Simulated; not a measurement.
# Yb4Au4Sb4, PBE: a self-consistent calculation at fixed positions

Program: an electronic-structure code (development build), plane waves with its own PAW datasets. The cell matches entry 1510287 of the Crystallography Open Database, at 1.043 times its volume per atom.

## Input

Lengths are in Å, energies in eV and positions fractional. Keys for the starting density, mixing and convergence are left out.

```yaml
crystal:
  lattice:
    - [2.25730285, 3.9097682, 0.0]
    - [-2.25730285, 3.9097682, 8.10742871]
    - [4.51460571, 0.0, 8.10742871]
  atoms:
    - { symbol: Yb, position: [0.375, 0.625, 0.625] }
    - { symbol: Yb, position: [0.875, 0.125, 0.125] }
    - { symbol: Yb, position: [0.125, 0.875, 0.875] }
    - { symbol: Yb, position: [0.625, 0.375, 0.375] }
    - { symbol: Au, position: [0.478, 0.1887, 0.8553] }
    - { symbol: Au, position: [0.978, 0.6887, 0.3553] }
    - { symbol: Au, position: [0.22795, 0.10535, 0.43865] }
    - { symbol: Au, position: [0.72795, 0.60535, 0.93865] }
    - { symbol: Sb, position: [0.26, 0.4067, 0.0733] }
    - { symbol: Sb, position: [0.76, 0.9067, 0.5733] }
    - { symbol: Sb, position: [0.00995, 0.32335, 0.65665] }
    - { symbol: Sb, position: [0.50995, 0.82335, 0.15665] }
kpoints:
  mp_grid: { grid: [4, 3, 3], shift: [0.5, 0.0, 0.0] }
magnetization:
  spin_polarized: true
scf:
  occupations: { method: fermi_dirac }
hamiltonian:
  pseudopotentials: { kind: paw }
  xc: pbe
basis:
  ecutwfc: 420
```

## Result

- Free energy: -133724.2659 eV per cell, -11143.6888 eV per atom (its zero depends on the PAW datasets)
- Energy extrapolated to zero smearing: -133724.1086 eV per cell
- Valence electrons: 232
- k-points at the start of the run: 18
- Spin: collinear, with every site's spin moment under 0.01 μB

Electrons near each atom are the smooth valence density's integral over a sphere (radii in Å: Yb 1.40, Au 1.40, Sb 1.40). The spheres may overlap, only waves up to 11 Å⁻¹ are summed, and the values aren't ionic charges.

| Atom | Electrons |
|---|---|
| Yb 1 | 22.04 |
| Yb 2 | 22.04 |
| Yb 3 | 22.04 |
| Yb 4 | 22.04 |
| Au 5 | 18.02 |
| Au 6 | 18.02 |
| Au 7 | 18.02 |
| Au 8 | 18.02 |
| Sb 9 | 13.32 |
| Sb 10 | 13.32 |
| Sb 11 | 13.32 |
| Sb 12 | 13.32 |

Long-wave Fourier components of the smooth valence density, as its integral over the cell times exp(-iG·r), in electrons:

| h k l | d, Å | Re | Im |
|---|---|---|---|
| 0 2 2 | 4.054 | 15.3 | -19.5 |
| 1 1 0 | 3.910 | 25.2 | 0.00 |
| 0 1 -1 | 3.910 | 25.1 | 0.02 |
| 1 0 1 | 3.910 | 25.1 | -0.02 |
| 1 0 -1 | 3.522 | -17.0 | 9.71 |
| 1 2 1 | 3.522 | 17.0 | 9.70 |
| 0 0 2 | 3.522 | 17.0 | 9.70 |
| 0 2 0 | 3.522 | -17.0 | -9.70 |
| 1 1 2 | 3.522 | -17.0 | -9.71 |
| 1 -1 0 | 3.522 | 17.0 | -9.70 |
| 1 3 2 | 2.814 | -98.2 | 7.31 |
| 1 -1 -2 | 2.814 | -98.2 | -7.31 |
| 0 1 3 | 2.814 | -98.3 | 7.31 |
| 1 2 3 | 2.814 | -98.3 | 7.31 |

This state isn't known to be the ground state.
